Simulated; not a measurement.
# Sr2ReO6W, r2SCAN with spin-orbit coupling: a self-consistent calculation at fixed positions

Program: an electronic-structure code (development build), plane waves with its own PAW datasets. The cell is a known structure type with other elements put in, at an estimated volume. It was generated, and needn't be a real material.

## Input

Lengths are in Å, energies in eV and positions fractional. Keys for the starting density, mixing and convergence are left out.

```yaml
crystal:
  lattice:
    - [0.0, 5.3942, 0.0]
    - [5.3942, 0.0, 0.0]
    - [2.6971, 2.6971, -4.180778]
  atoms:
    - { symbol: Sr, position: [0.75, 0.25, 0.5] }
    - { symbol: Sr, position: [0.25, 0.75, 0.5] }
    - { symbol: Re, position: [0.0, 0.0, 0.0] }
    - { symbol: O, position: [0.276, 0.276, 0.448] }
    - { symbol: O, position: [0.724, 0.724, 0.552] }
    - { symbol: W, position: [0.5, 0.5, 0.0] }
    - { symbol: O, position: [0.213, 0.289, 0.0] }
    - { symbol: O, position: [0.289, 0.787, 0.0] }
    - { symbol: O, position: [0.787, 0.711, 0.0] }
    - { symbol: O, position: [0.711, 0.213, 0.0] }
kpoints:
  mp_grid: { grid: [4, 4, 4], shift: [0.0, 0.0, 0.5] }
magnetization:
  noncollinear: true
  spin_orbit: true
scf:
  occupations: { method: fermi_dirac }
hamiltonian:
  pseudopotentials: { kind: paw_fr }
  xc: r2scan
basis:
  ecutwfc: 500
```

## Result

- Free energy: -31749.9355 eV per cell, -3174.9936 eV per atom (its zero depends on the PAW datasets)
- Energy extrapolated to zero smearing: -31749.9107 eV per cell
- Valence electrons: 85
- k-points at the start of the run: 64 (the crystal's symmetry wasn't imposed)
- Spin: spinor wavefunctions, with every site's spin moment under 0.01 μB

Electrons near each atom are the smooth valence density's integral over a sphere (radii in Å: Sr 1.40, Re 1.40, O 0.95, W 1.40). The spheres may overlap, only waves up to 11 Å⁻¹ are summed, and the values aren't ionic charges.

| Atom | Electrons |
|---|---|
| Sr 1 | 8.07 |
| Sr 2 | 8.07 |
| Re 3 | 14.35 |
| O 4 | 5.82 |
| O 5 | 5.82 |
| W 6 | 13.85 |
| O 7 | 5.89 |
| O 8 | 5.89 |
| O 9 | 5.89 |
| O 10 | 5.89 |

Long-wave Fourier components of the smooth valence density, as its integral over the cell times exp(-iG·r), in electrons:

| h k l | d, Å | Re | Im |
|---|---|---|---|
| 0 1 0 | 4.533 | -0.76 | 0.00 |
| 0 1 1 | 4.533 | -0.76 | 0.00 |
| 1 0 0 | 4.533 | -0.76 | 0.00 |
| 1 0 1 | 4.533 | -0.76 | 0.00 |
| 0 0 1 | 4.181 | 18.6 | 0.00 |
| 1 1 1 | 3.814 | 16.3 | 0.00 |
| 1 -1 0 | 3.814 | 16.3 | 0.00 |
| 1 1 0 | 2.818 | 13.7 | 0.00 |
| 1 1 2 | 2.818 | 13.7 | 0.00 |
| 1 -1 1 | 2.818 | 13.7 | 0.00 |
| 1 -1 -1 | 2.818 | 13.7 | 0.00 |
| 0 2 1 | 2.697 | 15.3 | 0.00 |
| 2 0 1 | 2.697 | 15.3 | 0.00 |
| 0 1 2 | 2.476 | 4.43 | 0.00 |

This state isn't known to be the ground state.
